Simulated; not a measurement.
# VRh3, PBE: a self-consistent calculation at fixed positions

Program: an electronic-structure code (development build), plane waves with its own PAW datasets. The cell matches entry 1523066 of the Crystallography Open Database, at 1.017 times its volume per atom.

## Input

Lengths are in Å, energies in eV and positions fractional. Keys for the starting density, mixing and convergence are left out.

```yaml
crystal:
  lattice:
    - [3.80547, 0.0, 0.0]
    - [0.0, 3.80547, 0.0]
    - [0.0, 0.0, 3.80547]
  atoms:
    - { symbol: V, position: [0.0, 0.0, 0.0], spin: 2, spin_axis: [0.44721, 0.0, 0.89443] }
    - { symbol: Rh, position: [0.0, 0.5, 0.5], spin: 1, spin_axis: [0.44721, 0.0, -0.89443] }
    - { symbol: Rh, position: [0.5, 0.0, 0.5], spin: 1, spin_axis: [0.44721, 0.0, 0.89443] }
    - { symbol: Rh, position: [0.5, 0.5, 0.0], spin: 1, spin_axis: [0.44721, 0.0, -0.89443] }
kpoints:
  mp_grid: { grid: [5, 5, 5], shift: [0.5, 0.5, 0.5] }
magnetization:
  noncollinear: true
  spin_orbit: false
scf:
  occupations: { method: fermi_dirac, width: 0.0456 }
hamiltonian:
  pseudopotentials: { kind: paw }
  xc: pbe
basis:
  ecutwfc: 420
```

## Result

- Free energy: -22122.6359 eV per cell, -5530.6590 eV per atom (its zero depends on the PAW datasets)
- Energy extrapolated to zero smearing: -22122.6305 eV per cell
- Valence electrons: 64
- k-points at the start of the run: 18
- Spin: spinor wavefunctions, with every site's spin moment under 0.01 μB

Electrons near each atom are the smooth valence density's integral over a sphere (radii in Å: V 1.40, Rh 1.40). The spheres may overlap, only waves up to 11 Å⁻¹ are summed, and the values aren't ionic charges.

| Atom | Electrons |
|---|---|
| V 1 | 12.33 |
| Rh 2 | 16.47 |
| Rh 3 | 16.47 |
| Rh 4 | 16.47 |

Long-wave Fourier components of the smooth valence density, as its integral over the cell times exp(-iG·r), in electrons:

| h k l | d, Å | Re | Im |
|---|---|---|---|
| 0 0 1 | 3.805 | -2.98 | 0.00 |
| 0 1 0 | 3.805 | -2.98 | 0.00 |
| 1 0 0 | 3.805 | -2.98 | 0.00 |
| 0 1 1 | 2.691 | -2.06 | 0.00 |
| 0 1 -1 | 2.691 | -2.06 | 0.00 |
| 1 0 1 | 2.691 | -2.06 | 0.00 |
| 1 0 -1 | 2.691 | -2.06 | 0.00 |
| 1 1 0 | 2.691 | -2.06 | 0.00 |
| 1 -1 0 | 2.691 | -2.06 | 0.00 |
| 1 1 1 | 2.197 | 29.0 | 0.00 |
| 1 1 -1 | 2.197 | 29.0 | 0.00 |
| 1 -1 1 | 2.197 | 29.0 | 0.00 |
| 1 -1 -1 | 2.197 | 29.0 | 0.00 |
| 0 0 2 | 1.903 | 23.7 | 0.00 |

This state isn't known to be the ground state.
